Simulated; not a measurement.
# Ba4Ru4Ge3, r2SCAN: a self-consistent calculation at fixed positions

Program: an electronic-structure code (development build), plane waves with its own PAW datasets. The cell is a crystal's, with a point defect. It was generated, and needn't be a real material.

## Input

Lengths are in Å, energies in eV and positions fractional. Keys for the starting density, mixing and convergence are left out.

```yaml
crystal:
  lattice:
    - [6.150946, -0.07111, -0.084148]
    - [-0.049976, 4.401268, 0.031545]
    - [-0.16907, 0.090183, 12.08102]
  atoms:
    - { symbol: Ba, position: [0.119711, 0.222829, 0.350253] }
    - { symbol: Ba, position: [0.379069, 0.784226, 0.85603] }
    - { symbol: Ba, position: [0.623457, 0.27429, 0.144651] }
    - { symbol: Ba, position: [0.875901, 0.72399, 0.651151] }
    - { symbol: Ru, position: [0.059873, 0.260127, 0.033309] }
    - { symbol: Ru, position: [0.40218, 0.765146, 0.523942] }
    - { symbol: Ru, position: [0.630402, 0.296648, 0.465429] }
    - { symbol: Ru, position: [0.859751, 0.80062, 0.963967] }
    - { symbol: Ge, position: [0.365498, 0.239564, 0.621892] }
    - { symbol: Ge, position: [0.156454, 0.731238, 0.109556] }
    - { symbol: Ge, position: [0.581551, 0.736418, 0.371525] }
kpoints:
  mp_grid: { grid: [3, 4, 2], shift: [0.5, 0.0, 0.5] }
magnetization:
  spin_polarized: false
scf:
  occupations: { method: fermi_dirac, width: 0.0229 }
  lower_state_search: "off"
hamiltonian:
  pseudopotentials: { kind: paw }
  xc: r2scan
basis:
  ecutwfc: 500
```

## Result

- Free energy: -60329.1983 eV per cell, -5484.4726 eV per atom (its zero depends on the PAW datasets)
- Energy extrapolated to zero smearing: -60329.1875 eV per cell
- Valence electrons: 146
- k-points at the start of the run: 12
- Spin: not polarised

Electrons near each atom are the smooth valence density's integral over a sphere (radii in Å: Ba 1.40, Ru 1.40, Ge 1.40). The spheres may overlap, only waves up to 11 Å⁻¹ are summed, and the values aren't ionic charges.

| Atom | Electrons |
|---|---|
| Ba 1 | 7.36 |
| Ba 2 | 7.36 |
| Ba 3 | 7.39 |
| Ba 4 | 7.36 |
| Ru 5 | 15.16 |
| Ru 6 | 15.40 |
| Ru 7 | 15.28 |
| Ru 8 | 15.05 |
| Ge 9 | 13.08 |
| Ge 10 | 13.13 |
| Ge 11 | 13.53 |

Long-wave Fourier components of the smooth valence density, as its integral over the cell times exp(-iG·r), in electrons:

| h k l | d, Å | Re | Im |
|---|---|---|---|
| 0 0 1 | 12.077 | -8.34 | -9.80 |
| 1 0 0 | 6.148 | -11.4 | -5.71 |
| 0 0 2 | 6.038 | 46.1 | -10.2 |
| 1 0 -1 | 5.541 | 44.0 | 0.65 |
| 1 0 1 | 5.419 | 51.8 | -4.69 |
| 0 1 0 | 4.400 | -0.54 | 11.2 |
| 1 0 -2 | 4.368 | 21.7 | 13.7 |
| 1 0 2 | 4.250 | -19.6 | -6.97 |
| 0 1 1 | 4.153 | 1.25 | 11.9 |
| 0 1 -1 | 4.115 | 7.76 | 3.61 |
| 0 0 3 | 4.026 | 9.58 | -10.5 |
| 1 -1 0 | 3.617 | 4.78 | -0.30 |
| 0 1 2 | 3.580 | -12.1 | 4.29 |
| 1 1 0 | 3.540 | -0.15 | -4.00 |

This state isn't known to be the ground state.
